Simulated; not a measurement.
# Sc2Lu2, PBE: a self-consistent calculation at fixed positions

Program: an electronic-structure code (development build), plane waves with its own PAW datasets. The cell is disordered. It was generated, and needn't be a real material.

## Input

Lengths are in Å, energies in eV and positions fractional. Keys for the starting density, mixing and convergence are left out.

```yaml
crystal:
  lattice:
    - [3.812989, -0.397432, 0.095971]
    - [0.219038, 4.84802, -0.299055]
    - [0.366158, -0.67832, 5.223962]
  atoms:
    - { symbol: Sc, position: [0.277668, 0.680601, 0.504283] }
    - { symbol: Sc, position: [0.014486, 0.318057, 0.094844] }
    - { symbol: Lu, position: [0.620846, 0.787822, 0.007024] }
    - { symbol: Lu, position: [0.586478, 0.223496, 0.667496] }
kpoints:
  mp_grid: { grid: [5, 4, 4], shift: [0.5, 0.5, 0.5] }
magnetization:
  spin_polarized: false
scf:
  occupations: { method: fermi_dirac }
  lower_state_search: "off"
hamiltonian:
  pseudopotentials: { kind: paw }
  xc: pbe
basis:
  ecutwfc: 420
```

## Result

- Free energy: -33734.3689 eV per cell, -8433.5922 eV per atom (its zero depends on the PAW datasets)
- Energy extrapolated to zero smearing: -33734.2813 eV per cell
- Valence electrons: 72
- k-points at the start of the run: 40
- Spin: not polarised

Electrons near each atom are the smooth valence density's integral over a sphere (radii in Å: Sc 1.40, Lu 1.40). The spheres may overlap, only waves up to 11 Å⁻¹ are summed, and the values aren't ionic charges.

| Atom | Electrons |
|---|---|
| Sc 1 | 9.66 |
| Sc 2 | 9.69 |
| Lu 3 | 23.09 |
| Lu 4 | 23.11 |

Long-wave Fourier components of the smooth valence density, as its integral over the cell times exp(-iG·r), in electrons:

| h k l | d, Å | Re | Im |
|---|---|---|---|
| 0 0 1 | 5.164 | 9.36 | 13.1 |
| 0 1 0 | 4.774 | 1.25 | -0.32 |
| 0 1 -1 | 3.871 | -9.89 | 11.5 |
| 1 0 0 | 3.810 | -24.4 | 15.2 |
| 0 1 1 | 3.227 | 15.7 | 18.8 |
| 1 0 1 | 3.220 | -6.41 | -2.71 |
| 1 -1 0 | 3.039 | -9.94 | 11.5 |
| 1 0 -1 | 2.932 | 8.27 | 28.4 |
| 1 1 0 | 2.920 | -5.08 | 2.83 |
| 1 -1 1 | 2.873 | 31.7 | 13.1 |
| 0 0 2 | 2.582 | 15.0 | -20.1 |
| 1 1 -1 | 2.581 | -7.77 | -28.2 |
| 1 1 1 | 2.503 | -38.0 | -13.4 |
| 0 1 -2 | 2.465 | 14.9 | 25.3 |

This state isn't known to be the ground state.
